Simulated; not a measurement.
# CoF3K, PBE +U with spin-orbit coupling: a self-consistent calculation at fixed positions

Program: an electronic-structure code (development build), plane waves with its own PAW datasets. The cell is a known structure type with other elements put in, at an estimated volume. It was generated, and needn't be a real material.

## Input

Lengths are in Å, energies in eV and positions fractional. Keys for the starting density, mixing and convergence are left out.

```yaml
crystal:
  lattice:
    - [4.113783, 0.0, 0.0]
    - [0.0, 4.113783, 0.0]
    - [0.0, 0.0, 4.113783]
  atoms:
    - { symbol: Co, position: [0.5, 0.5, 0.5], spin: 3, spin_axis: [-0.42445, -0.48181, 0.76662] }
    - { symbol: F, position: [0.5, 0.5, 0.0] }
    - { symbol: F, position: [0.0, 0.5, 0.5] }
    - { symbol: F, position: [0.5, 0.0, 0.5] }
    - { symbol: K, position: [0.0, 0.0, 0.0] }
kpoints:
  mp_grid: { grid: [5, 5, 5], shift: [0.0, 0.0, 0.0] }
magnetization:
  noncollinear: true
  spin_orbit: true
scf:
  occupations: { method: fermi_dirac }
hamiltonian:
  pseudopotentials: { kind: paw_fr }
  xc: pbe
  hubbard:
    projectors: all-electron-ortho-atomic
    sites: [{ species: Co, l: d, u_eff: 1.86 }]
basis:
  ecutwfc: 420
```

## Result

- Free energy: -9091.6377 eV per cell, -1818.3275 eV per atom (its zero depends on the PAW datasets)
- Energy extrapolated to zero smearing: -9091.6377 eV per cell
- Valence electrons: 47
- k-points at the start of the run: 63
- Spin: spinor wavefunctions
- Total spin moment of the cell: about (-1.7, -1.7, 1.7) μB

Electrons near each atom are the smooth valence density's integral over a sphere (radii in Å: Co 1.39, F 0.96, K 1.40). The spheres may overlap, only waves up to 11 Å⁻¹ are summed, and the values aren't ionic charges. The spin moments are the program's own, under a smooth weight round each atom that overlaps its neighbours', so an atom can show some of a neighbour's spin and they needn't add up to the total.

| Atom | Electrons | Spin moment (x, y, z), μB |
|---|---|---|
| Co 1 | 16.33 | -1.54, -1.53, 1.51 |
| F 2 | 6.71 | -0.12, -0.12, 0.12 |
| F 3 | 6.71 | -0.12, -0.12, 0.12 |
| F 4 | 6.71 | -0.12, -0.12, 0.12 |
| K 5 | 7.81 | 0.00, 0.00, 0.00 |

Eigenvalues of the Hubbard occupation matrices (spin and orbital together):

- Co 1 3d: 0.05 0.10 0.10 1.00 1.00 1.00 1.00 1.00 1.00 1.00

Long-wave Fourier components of the smooth valence density, as its integral over the cell times exp(-iG·r), in electrons:

| h k l | d, Å | Re | Im |
|---|---|---|---|
| 0 0 1 | 4.114 | -13.9 | 0.00 |
| 0 1 0 | 4.114 | -13.9 | 0.00 |
| 1 0 0 | 4.114 | -13.9 | 0.00 |
| 0 1 1 | 2.909 | 11.7 | 0.00 |
| 0 1 -1 | 2.909 | 11.7 | 0.00 |
| 1 0 1 | 2.909 | 11.7 | 0.00 |
| 1 0 -1 | 2.909 | 11.7 | 0.00 |
| 1 1 0 | 2.909 | 11.7 | 0.00 |
| 1 -1 0 | 2.909 | 11.7 | 0.00 |
| 1 1 1 | 2.375 | 7.12 | 0.00 |
| 1 1 -1 | 2.375 | 7.09 | 0.00 |
| 1 -1 1 | 2.375 | 7.12 | 0.00 |
| 1 -1 -1 | 2.375 | 7.12 | 0.00 |
| 0 0 2 | 2.057 | 25.3 | 0.00 |

This state isn't known to be the ground state.
